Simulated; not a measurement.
# Au4Ba2P8, PBE: a self-consistent calculation at fixed positions

Program: an electronic-structure code (development build), plane waves with its own PAW datasets. The cell matches entry 4335202 of the Crystallography Open Database, at 1.019 times its volume per atom.

## Input

Lengths are in Å, energies in eV and positions fractional. Keys for the starting density, mixing and convergence are left out.

```yaml
crystal:
  lattice:
    - [-3.278972, 4.461285, 0.0]
    - [3.278972, 0.0, 10.990449]
    - [3.278972, 4.461285, 0.0]
  atoms:
    - { symbol: Au, position: [0.28814, 0.57628, 0.96186] }
    - { symbol: Au, position: [0.96186, 0.92372, 0.28814] }
    - { symbol: Au, position: [0.71186, 0.42372, 0.03814] }
    - { symbol: Au, position: [0.03814, 0.07628, 0.71186] }
    - { symbol: Ba, position: [0.125, 0.25, 0.125] }
    - { symbol: Ba, position: [0.875, 0.75, 0.875] }
    - { symbol: P, position: [0.11932, 0.59446, 0.39906] }
    - { symbol: P, position: [0.47514, 0.59446, 0.50648] }
    - { symbol: P, position: [0.50648, 0.90554, 0.47514] }
    - { symbol: P, position: [0.39906, 0.90554, 0.11932] }
    - { symbol: P, position: [0.88068, 0.40554, 0.60094] }
    - { symbol: P, position: [0.52486, 0.40554, 0.49352] }
    - { symbol: P, position: [0.49352, 0.09446, 0.52486] }
    - { symbol: P, position: [0.60094, 0.09446, 0.88068] }
kpoints:
  mp_grid: { grid: [4, 2, 4], shift: [0.5, 0.0, 0.5] }
magnetization:
  spin_polarized: false
scf:
  occupations: { method: fermi_dirac }
  lower_state_search: "off"
hamiltonian:
  pseudopotentials: { kind: paw }
  xc: pbe
basis:
  ecutwfc: 420
```

## Result

- Free energy: -70548.9614 eV per cell, -5039.2115 eV per atom (its zero depends on the PAW datasets)
- Energy extrapolated to zero smearing: -70548.9540 eV per cell
- Valence electrons: 136
- k-points at the start of the run: 12
- Spin: not polarised

Electrons near each atom are the smooth valence density's integral over a sphere (radii in Å: Au 1.40, Ba 1.40, P 1.39). The spheres may overlap, only waves up to 11 Å⁻¹ are summed, and the values aren't ionic charges.

| Atom | Electrons |
|---|---|
| Au 1 | 17.96 |
| Au 2 | 17.96 |
| Au 3 | 17.96 |
| Au 4 | 17.96 |
| Ba 5 | 7.32 |
| Ba 6 | 7.32 |
| P 7 | 4.75 |
| P 8 | 4.75 |
| P 9 | 4.75 |
| P 10 | 4.75 |
| P 11 | 4.75 |
| P 12 | 4.75 |
| P 13 | 4.75 |
| P 14 | 4.75 |

Long-wave Fourier components of the smooth valence density, as its integral over the cell times exp(-iG·r), in electrons:

| h k l | d, Å | Re | Im |
|---|---|---|---|
| 0 2 0 | 5.495 | 34.6 | 0.00 |
| 0 0 1 | 5.138 | 18.0 | 0.00 |
| 0 1 1 | 5.138 | -18.0 | 0.00 |
| 1 0 0 | 5.138 | 18.0 | 0.00 |
| 1 -1 0 | 5.138 | 18.0 | 0.00 |
| 1 1 0 | 4.286 | 30.9 | 0.00 |
| 1 -2 0 | 4.286 | 30.9 | 0.00 |
| 0 1 -1 | 4.286 | -30.9 | 0.00 |
| 0 2 1 | 4.286 | 30.9 | 0.00 |
| 1 1 1 | 4.134 | 14.8 | 0.00 |
| 1 -1 1 | 4.134 | -14.8 | 0.00 |
| 1 2 0 | 3.380 | -24.9 | 0.00 |
| 1 -3 0 | 3.380 | -24.9 | 0.00 |
| 0 2 -1 | 3.380 | -24.9 | 0.00 |

This state isn't known to be the ground state.
